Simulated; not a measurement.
# FeNi6, r2SCAN: a self-consistent calculation at fixed positions

Program: an electronic-structure code (development build), plane waves with its own PAW datasets. The cell is a crystal's, with a point defect. It was generated, and needn't be a real material.

## Input

Lengths are in Å, energies in eV and positions fractional. Keys for the starting density, mixing and convergence are left out.

```yaml
crystal:
  lattice:
    - [6.983685, -0.013381, -0.05308]
    - [-0.00669, 3.459958, -0.050716]
    - [-0.02654, -0.050716, 3.501376]
  atoms:
    - { symbol: Fe, position: [0.960302, 0.99384, 0.031068] }
    - { symbol: Ni, position: [0.99313, 0.521425, 0.525506] }
    - { symbol: Ni, position: [0.508586, 0.490968, 0.479249] }
    - { symbol: Ni, position: [0.242311, 0.017488, 0.502435] }
    - { symbol: Ni, position: [0.733043, 0.983128, 0.492899] }
    - { symbol: Ni, position: [0.234918, 0.504093, 0.935754] }
    - { symbol: Ni, position: [0.756194, 0.484545, 0.039033] }
kpoints:
  mp_grid: { grid: [3, 5, 5], shift: [0.0, 0.5, 0.5] }
magnetization:
  spin_polarized: false
scf:
  occupations: { method: fermi_dirac }
  lower_state_search: "off"
hamiltonian:
  pseudopotentials: { kind: paw }
  xc: r2scan
basis:
  ecutwfc: 500
```

## Result

- Free energy: -39553.4792 eV per cell, -5650.4970 eV per atom (its zero depends on the PAW datasets)
- Energy extrapolated to zero smearing: -39553.2358 eV per cell
- Valence electrons: 124
- k-points at the start of the run: 38
- Spin: not polarised

Electrons near each atom are the smooth valence density's integral over a sphere (radii in Å: Fe 1.40, Ni 1.38). The spheres may overlap, only waves up to 11 Å⁻¹ are summed, and the values aren't ionic charges.

| Atom | Electrons |
|---|---|
| Fe 1 | 16.21 |
| Ni 2 | 18.19 |
| Ni 3 | 17.69 |
| Ni 4 | 17.81 |
| Ni 5 | 18.05 |
| Ni 6 | 17.85 |
| Ni 7 | 18.17 |

Long-wave Fourier components of the smooth valence density, as its integral over the cell times exp(-iG·r), in electrons:

| h k l | d, Å | Re | Im |
|---|---|---|---|
| 1 0 0 | 6.983 | 15.7 | 5.31 |
| 0 0 1 | 3.500 | -18.2 | -0.21 |
| 2 0 0 | 3.491 | -17.6 | -0.46 |
| 0 1 0 | 3.459 | -16.6 | 0.52 |
| 1 0 -1 | 3.148 | 3.44 | 0.06 |
| 1 0 1 | 3.110 | 23.8 | 4.60 |
| 1 -1 0 | 3.105 | 10.1 | -1.34 |
| 1 1 0 | 3.094 | 7.23 | 4.33 |
| 0 1 -1 | 2.497 | -12.8 | 3.18 |
| 2 0 -1 | 2.491 | -15.8 | 10.4 |
| 2 -1 0 | 2.462 | -15.0 | 0.49 |
| 2 0 1 | 2.453 | -12.4 | 4.81 |
| 2 1 0 | 2.452 | -15.2 | 4.95 |
| 0 1 1 | 2.425 | -13.8 | -5.80 |

This state isn't known to be the ground state.
